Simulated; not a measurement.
# Ba2F2Zn2Sb2, HSE06: a self-consistent calculation at fixed positions

Program: an electronic-structure code (development build), plane waves with its own PAW datasets. The cell is strained, with displaced atoms. It was generated, and needn't be a real material.

## Input

Lengths are in Å, energies in eV and positions fractional. Keys for the starting density, mixing and convergence are left out.

```yaml
crystal:
  lattice:
    - [4.395143, -0.002369, 0.000963]
    - [-0.002369, 4.43364, 0.004214]
    - [0.002122, 0.009284, 9.688072]
  atoms:
    - { symbol: Ba, position: [0.666227, 0.827636, 0.360988] }
    - { symbol: Ba, position: [0.252297, 0.323915, 0.64292] }
    - { symbol: F, position: [0.261092, 0.702315, 0.513632] }
    - { symbol: F, position: [0.786367, 0.267762, 0.50523] }
    - { symbol: Zn, position: [0.256606, 0.748857, 0.989701] }
    - { symbol: Zn, position: [0.790222, 0.267595, 0.943314] }
    - { symbol: Sb, position: [0.246827, 0.296792, 0.164497] }
    - { symbol: Sb, position: [0.78486, 0.778168, 0.82603] }
kpoints:
  mp_grid: { grid: [3, 3, 1], shift: [0, 0, 0] }
magnetization:
  spin_polarized: false
scf:
  occupations: { method: fermi_dirac }
hamiltonian:
  pseudopotentials: { kind: paw }
  xc: hse06
basis:
  ecutwfc: 420
```

## Result

The hybrid ran on the mesh above. Its free energy and density were then corrected to a 4×4×2 mesh, by adding the change that a PBE run showed between the two meshes.

- Free energy: -33147.9894 eV per cell, -4143.4987 eV per atom (its zero depends on the PAW datasets)
- Valence electrons: 88
- k-points at the start of the run: 5
- Spin: not polarised

Electrons near each atom are the smooth valence density's integral over a sphere (radii in Å: Ba 1.40, F 0.96, Zn 1.40, Sb 1.40). The spheres may overlap, only waves up to 11 Å⁻¹ are summed, and the values aren't ionic charges.

| Atom | Electrons |
|---|---|
| Ba 1 | 7.39 |
| Ba 2 | 7.55 |
| F 3 | 6.83 |
| F 4 | 6.77 |
| Zn 5 | 11.19 |
| Zn 6 | 11.27 |
| Sb 7 | 13.20 |
| Sb 8 | 13.40 |

Long-wave Fourier components of the smooth valence density, as its integral over the cell times exp(-iG·r), in electrons:

| h k l | d, Å | Re | Im |
|---|---|---|---|
| 0 0 1 | 9.688 | 11.2 | 6.06 |
| 0 0 2 | 4.844 | 15.4 | 5.60 |
| 0 1 0 | 4.434 | -4.99 | -0.01 |
| 1 0 0 | 4.395 | 2.85 | -1.49 |
| 0 1 1 | 4.034 | -8.47 | 0.67 |
| 0 1 -1 | 4.029 | 9.72 | 0.27 |
| 1 0 1 | 4.003 | -9.87 | 3.59 |
| 1 0 -1 | 4.002 | 17.5 | -5.84 |
| 0 1 2 | 3.274 | -20.3 | 7.98 |
| 0 1 -2 | 3.267 | 14.8 | -6.11 |
| 1 0 2 | 3.256 | -26.9 | -1.85 |
| 1 0 -2 | 3.254 | 29.5 | -3.86 |
| 0 0 3 | 3.229 | -10.4 | 9.42 |
| 1 -1 0 | 3.123 | -4.79 | 11.5 |

This state isn't known to be the ground state.
